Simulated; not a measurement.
# TiO6Zr, a composed functional +U: a self-consistent calculation at fixed positions

Program: an electronic-structure code (development build), plane waves with its own PAW datasets. The cell is a known structure type with other elements put in, at an estimated volume. It was generated, and needn't be a real material.

## Input

Lengths are in Å, energies in eV and positions fractional. Keys for the starting density, mixing and convergence are left out.

```yaml
crystal:
  lattice:
    - [0.0, 3.888766, 3.888766]
    - [3.888766, 0.0, 3.888766]
    - [3.888766, 3.888766, 0.0]
  atoms:
    - { symbol: Ti, position: [0.5, 0.5, 0.5] }
    - { symbol: O, position: [0.24318, 0.24318, 0.75682] }
    - { symbol: O, position: [0.75682, 0.75682, 0.24318] }
    - { symbol: O, position: [0.75682, 0.24318, 0.24318] }
    - { symbol: O, position: [0.24318, 0.75682, 0.75682] }
    - { symbol: O, position: [0.24318, 0.75682, 0.24318] }
    - { symbol: O, position: [0.75682, 0.24318, 0.75682] }
    - { symbol: Zr, position: [0.0, 0.0, 0.0] }
kpoints:
  mp_grid: { grid: [4, 4, 4], shift: [0.0, 0.0, 0.0] }
magnetization:
  spin_polarized: false
scf:
  occupations: { method: methfessel_paxton, width: 0.09 }
  lower_state_search: "off"
hamiltonian:
  pseudopotentials: { kind: paw }
  xc: { exchange: r2scan, correlation: pbe }
  hubbard:
    projectors: all-electron-ortho-atomic
    sites: [{ species: Ti, l: d, u_eff: 5.86 }]
total_charge: -2
basis:
  ecutwfc: 500
```

## Result

- Free energy: -10095.2875 eV per cell, -1261.9109 eV per atom (its zero depends on the PAW datasets)
- Energy extrapolated to zero smearing: -10095.2885 eV per cell
- Valence electrons: 62
- k-points at the start of the run: 8
- Spin: not polarised

Electrons near each atom are the smooth valence density's integral over a sphere (radii in Å: Ti 1.40, O 0.95, Zr 1.40). The spheres may overlap, only waves up to 11 Å⁻¹ are summed, and the values aren't ionic charges.

| Atom | Electrons |
|---|---|
| Ti 1 | 11.54 |
| O 2 | 5.80 |
| O 3 | 5.80 |
| O 4 | 5.80 |
| O 5 | 5.80 |
| O 6 | 5.80 |
| O 7 | 5.80 |
| Zr 8 | 12.07 |

Eigenvalues of the Hubbard occupation matrices (for one spin):

- Ti 1 3d: 0.13 0.13 0.13 0.31 0.31

Long-wave Fourier components of the smooth valence density, as its integral over the cell times exp(-iG·r), in electrons:

| h k l | d, Å | Re | Im |
|---|---|---|---|
| 0 0 1 | 4.490 | 0.76 | 0.00 |
| 0 1 0 | 4.490 | 0.76 | 0.00 |
| 1 0 0 | 4.490 | 0.76 | 0.00 |
| 1 1 1 | 4.490 | 0.76 | 0.00 |
| 0 1 1 | 3.889 | 26.2 | 0.00 |
| 1 0 1 | 3.889 | 26.2 | 0.00 |
| 1 1 0 | 3.889 | 26.2 | 0.00 |
| 0 1 -1 | 2.750 | 3.38 | 0.00 |
| 1 0 -1 | 2.750 | 3.38 | 0.00 |
| 1 1 2 | 2.750 | 3.38 | 0.00 |
| 1 2 1 | 2.750 | 3.38 | 0.00 |
| 1 -1 0 | 2.750 | 3.38 | 0.00 |
| 2 1 1 | 2.750 | 3.38 | 0.00 |
| 0 1 2 | 2.345 | -1.68 | 0.00 |

This state isn't known to be the ground state.
